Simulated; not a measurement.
# YO4IBi2, PBEsol with spin-orbit coupling: a self-consistent calculation at fixed positions

Program: an electronic-structure code (development build), plane waves with its own PAW datasets. The cell is a known structure type with other elements put in, at an estimated volume. It was generated, and needn't be a real material.

## Input

Lengths are in Å, energies in eV and positions fractional. Keys for the starting density, mixing and convergence are left out.

```yaml
crystal:
  lattice:
    - [4.026283, 0.0, 0.0]
    - [0.0, 4.026283, 0.0]
    - [0.0, 0.0, 9.502093]
  atoms:
    - { symbol: "Y", position: [0.0, 0.0, 0.0] }
    - { symbol: O, position: [0.5, 0.0, 0.846] }
    - { symbol: O, position: [0.0, 0.5, 0.846] }
    - { symbol: O, position: [0.5, 0.0, 0.154] }
    - { symbol: O, position: [0.0, 0.5, 0.154] }
    - { symbol: I, position: [0.0, 0.0, 0.5] }
    - { symbol: Bi, position: [0.5, 0.5, 0.7271] }
    - { symbol: Bi, position: [0.5, 0.5, 0.2729] }
kpoints:
  mp_grid: { grid: [5, 5, 2], shift: [0.0, 0.0, 0.0] }
magnetization:
  noncollinear: true
  spin_orbit: true
scf:
  occupations: { method: fermi_dirac }
hamiltonian:
  pseudopotentials: { kind: paw_fr }
  xc: pbesol
basis:
  ecutwfc: 420
```

## Result

- Free energy: -38044.5022 eV per cell, -4755.5628 eV per atom (its zero depends on the PAW datasets)
- Energy extrapolated to zero smearing: -38044.5015 eV per cell
- Valence electrons: 82
- k-points at the start of the run: 12
- Spin: spinor wavefunctions, with every site's spin moment under 0.01 μB

Electrons near each atom are the smooth valence density's integral over a sphere (radii in Å: Y 1.40, O 0.95, I 1.40, Bi 1.40). The spheres may overlap, only waves up to 11 Å⁻¹ are summed, and the values aren't ionic charges.

| Atom | Electrons |
|---|---|
| Y 1 | 8.71 |
| O 2 | 5.59 |
| O 3 | 5.59 |
| O 4 | 5.59 |
| O 5 | 5.59 |
| I 6 | 15.11 |
| Bi 7 | 12.67 |
| Bi 8 | 12.67 |

Long-wave Fourier components of the smooth valence density, as the integral over the cell of the density times exp(-iG·r), in electrons:

| h k l | d, Å | Re | Im |
|---|---|---|---|
| 0 0 1 | 9.502 | 3.29 | 0.00 |
| 0 0 2 | 4.751 | -7.83 | 0.00 |
| 0 1 0 | 4.026 | -0.64 | 0.00 |
| 1 0 0 | 4.026 | -0.64 | 0.00 |
| 0 1 1 | 3.707 | -2.61 | 0.00 |
| 0 1 -1 | 3.707 | -2.61 | 0.00 |
| 1 0 1 | 3.707 | -2.61 | 0.00 |
| 1 0 -1 | 3.707 | -2.61 | 0.00 |
| 0 0 3 | 3.167 | -16.2 | 0.00 |
| 0 1 2 | 3.072 | 31.0 | 0.00 |
| 0 1 -2 | 3.072 | 31.0 | 0.00 |
| 1 0 2 | 3.072 | 31.0 | 0.00 |
| 1 0 -2 | 3.072 | 31.0 | 0.00 |
| 1 1 0 | 2.847 | 12.0 | 0.00 |

This state isn't known to be the ground state.
